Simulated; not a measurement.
# N4K2Pd2, PBE +U: a self-consistent calculation at fixed positions

Program: an electronic-structure code (development build), plane waves with its own PAW datasets. The cell is a known structure type with other elements put in, at an estimated volume. It was generated, and needn't be a real material.

## Input

Lengths are in Å, energies in eV and positions fractional. Keys for the starting density, mixing and convergence are left out.

```yaml
crystal:
  lattice:
    - [4.955985, 0.0, 0.0]
    - [0.0, 4.955985, 0.0]
    - [0.0, 0.0, 7.679364]
  atoms:
    - { symbol: "N", position: [0.1223, 0.5, 0.5] }
    - { symbol: "N", position: [0.5, 0.1223, 0.0] }
    - { symbol: "N", position: [0.8777, 0.5, 0.5] }
    - { symbol: "N", position: [0.5, 0.8777, 0.0] }
    - { symbol: K, position: [0.0, 0.0, 0.25] }
    - { symbol: K, position: [0.0, 0.0, 0.75] }
    - { symbol: Pd, position: [0.5, 0.5, 0.0] }
    - { symbol: Pd, position: [0.5, 0.5, 0.5] }
kpoints:
  mp_grid: { grid: [4, 4, 3], shift: [0.5, 0.5, 0.5] }
magnetization:
  spin_polarized: false
scf:
  occupations: { method: fermi_dirac }
  lower_state_search: "off"
hamiltonian:
  pseudopotentials: { kind: paw }
  xc: pbe
  hubbard:
    projectors: all-electron-ortho-atomic
    sites: [{ species: Pd, l: d, u_eff: 2.26 }]
basis:
  ecutwfc: 420
```

## Result

- Free energy: -18555.5622 eV per cell, -2319.4453 eV per atom (its zero depends on the PAW datasets)
- Energy extrapolated to zero smearing: -18555.4805 eV per cell
- Valence electrons: 74
- k-points at the start of the run: 6
- Spin: not polarised

Electrons near each atom are the smooth valence density's integral over a sphere (radii in Å: N 1.02, K 1.40, Pd 1.40). The spheres may overlap, only waves up to 11 Å⁻¹ are summed, and the values aren't ionic charges.

| Atom | Electrons |
|---|---|
| N 1 | 5.47 |
| N 2 | 5.47 |
| N 3 | 5.47 |
| N 4 | 5.47 |
| K 5 | 7.79 |
| K 6 | 7.79 |
| Pd 7 | 17.72 |
| Pd 8 | 17.72 |

Eigenvalues of the Hubbard occupation matrices (for one spin):

- Pd 7 4d: 0.85 0.89 0.90 1.00 1.00
- Pd 8 4d: 0.85 0.89 0.90 1.00 1.00

Long-wave Fourier components of the smooth valence density, as its integral over the cell times exp(-iG·r), in electrons:

| h k l | d, Å | Re | Im |
|---|---|---|---|
| 0 1 0 | 4.956 | -19.3 | 0.00 |
| 1 0 0 | 4.956 | -19.3 | 0.00 |
| 0 1 1 | 4.164 | 13.6 | 0.00 |
| 0 1 -1 | 4.164 | 13.6 | 0.00 |
| 1 0 1 | 4.164 | -13.6 | 0.00 |
| 1 0 -1 | 4.164 | -13.6 | 0.00 |
| 0 0 2 | 3.840 | 30.6 | 0.00 |
| 1 1 0 | 3.504 | 26.9 | 0.00 |
| 1 -1 0 | 3.504 | 26.9 | 0.00 |
| 0 1 2 | 3.035 | -35.5 | 0.00 |
| 0 1 -2 | 3.035 | -35.5 | 0.00 |
| 1 0 2 | 3.035 | -35.5 | 0.00 |
| 1 0 -2 | 3.035 | -35.5 | 0.00 |
| 1 1 2 | 2.588 | 3.46 | 0.00 |

This state isn't known to be the ground state.
